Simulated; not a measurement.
# CuLu, r2SCAN +U: a self-consistent calculation at fixed positions

Program: an electronic-structure code (development build), plane waves with its own PAW datasets. The cell is a known structure type with other elements put in, at an estimated volume. It was generated, and needn't be a real material.

## Input

Lengths are in Å, energies in eV and positions fractional. Keys for the starting density, mixing and convergence are left out.

```yaml
crystal:
  lattice:
    - [0.0, 2.606707, 2.606707]
    - [2.606707, 0.0, 2.606707]
    - [2.606707, 2.606707, 0.0]
  atoms:
    - { symbol: Cu, position: [0.5, 0.5, 0.5] }
    - { symbol: Lu, position: [0.0, 0.0, 0.0] }
kpoints:
  mp_grid: { grid: [6, 6, 6], shift: [0.0, 0.0, 0.0] }
magnetization:
  spin_polarized: false
scf:
  occupations: { method: tetrahedron }
  lower_state_search: "off"
hamiltonian:
  pseudopotentials: { kind: paw }
  xc: r2scan
  hubbard:
    projectors: all-electron-ortho-atomic
    sites: [{ species: Cu, l: d, u_eff: 2.01 }]
basis:
  ecutwfc: 500
```

## Result

- Free energy: -21374.2065 eV per cell, -10687.1033 eV per atom (its zero depends on the PAW datasets)
- Valence electrons: 44
- k-points at the start of the run: 16
- Spin: not polarised

Electrons near each atom are the smooth valence density's integral over a sphere (radii in Å: Cu 1.40, Lu 1.40). The spheres may overlap, only waves up to 11 Å⁻¹ are summed, and the values aren't ionic charges.

| Atom | Electrons |
|---|---|
| Cu 1 | 18.97 |
| Lu 2 | 23.00 |

Eigenvalues of the Hubbard occupation matrices (for one spin):

- Cu 1 3d: 0.96 0.96 0.96 0.97 0.97

Long-wave Fourier components of the smooth valence density, as the integral over the cell of the density times exp(-iG·r), in electrons:

| h k l | d, Å | Re | Im |
|---|---|---|---|
| 0 0 1 | 3.010 | 2.59 | 0.00 |
| 0 1 0 | 3.010 | 2.59 | 0.00 |
| 1 0 0 | 3.010 | 2.59 | 0.00 |
| 1 1 1 | 3.010 | 2.59 | 0.00 |
| 0 1 1 | 2.607 | 29.2 | 0.00 |
| 1 0 1 | 2.607 | 29.2 | 0.00 |
| 1 1 0 | 2.607 | 29.2 | 0.00 |
| 1 2 1 | 1.843 | 22.1 | 0.00 |
| 2 1 1 | 1.843 | 22.1 | 0.00 |
| 0 1 -1 | 1.843 | 22.1 | 0.00 |
| 1 0 -1 | 1.843 | 22.1 | 0.00 |
| 1 1 2 | 1.843 | 22.1 | 0.00 |
| 1 -1 0 | 1.843 | 22.1 | 0.00 |
| 1 1 -1 | 1.572 | 0.24 | 0.00 |

This state isn't known to be the ground state.
